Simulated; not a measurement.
# O4Bi2IEr, r2SCAN +U: a self-consistent calculation at fixed positions

Program: an electronic-structure code (development build), plane waves with its own PAW datasets. The cell is strained, with displaced atoms. It was generated, and needn't be a real material.

## Input

Lengths are in Å, energies in eV and positions fractional. Keys for the starting density, mixing and convergence are left out.

```yaml
crystal:
  lattice:
    - [3.775628, -0.008014, -0.025092]
    - [-0.008014, 3.79459, -0.025934]
    - [-0.061633, -0.063702, 9.292711]
  atoms:
    - { symbol: O, position: [0.003975, 0.475271, 0.135581] }
    - { symbol: O, position: [0.497688, 0.98446, 0.139953] }
    - { symbol: O, position: [0.998715, 0.511525, 0.865772] }
    - { symbol: O, position: [0.499625, 0.002546, 0.857443] }
    - { symbol: Bi, position: [0.505709, 0.497055, 0.258997] }
    - { symbol: Bi, position: [0.492138, 0.499911, 0.749794] }
    - { symbol: I, position: [0.993861, 0.001218, 0.494141] }
    - { symbol: Er, position: [0.015973, 0.005677, 0.003755] }
kpoints:
  mp_grid: { grid: [5, 5, 2], shift: [0.0, 0.0, 0.0] }
magnetization:
  spin_polarized: false
scf:
  occupations: { method: fermi_dirac }
hamiltonian:
  pseudopotentials: { kind: paw }
  xc: r2scan
  hubbard:
    projectors: all-electron-ortho-atomic
    sites: [{ species: I, l: p, u_eff: 4.93 }]
basis:
  ecutwfc: 500
```

## Result

- Free energy: -46724.5023 eV per cell, -5840.5628 eV per atom (its zero depends on the PAW datasets)
- Energy extrapolated to zero smearing: -46724.3247 eV per cell
- Valence electrons: 93
- k-points at the start of the run: 26
- Spin: not polarised

Electrons near each atom are the smooth valence density's integral over a sphere (radii in Å: O 0.95, Bi 1.40, I 1.40, Er 1.40). The spheres may overlap, only waves up to 11 Å⁻¹ are summed, and the values aren't ionic charges.

| Atom | Electrons |
|---|---|
| O 1 | 5.79 |
| O 2 | 5.79 |
| O 3 | 5.80 |
| O 4 | 5.81 |
| Bi 5 | 12.79 |
| Bi 6 | 12.87 |
| I 7 | 15.29 |
| Er 8 | 20.21 |

Eigenvalues of the Hubbard occupation matrices (for one spin):

- I 7 5p: 0.91 0.94 0.94

Long-wave Fourier components of the smooth valence density, as its integral over the cell times exp(-iG·r), in electrons:

| h k l | d, Å | Re | Im |
|---|---|---|---|
| 0 0 1 | 9.291 | 19.1 | -1.02 |
| 0 0 2 | 4.646 | 6.05 | 1.31 |
| 0 1 0 | 3.794 | 9.53 | -0.87 |
| 1 0 0 | 3.775 | 9.38 | -1.48 |
| 0 1 -1 | 3.530 | 5.35 | 0.30 |
| 1 0 -1 | 3.514 | 4.67 | -1.26 |
| 0 1 1 | 3.496 | 4.16 | -1.23 |
| 1 0 1 | 3.482 | 5.82 | -3.04 |
| 0 0 3 | 3.097 | -10.0 | -2.45 |
| 0 1 -2 | 2.959 | 39.6 | 0.39 |
| 1 0 -2 | 2.949 | 40.7 | -0.19 |
| 0 1 2 | 2.919 | 38.1 | -1.25 |
| 1 0 2 | 2.911 | 39.6 | -1.62 |
| 1 -1 0 | 2.682 | 19.6 | 0.20 |

This state isn't known to be the ground state.
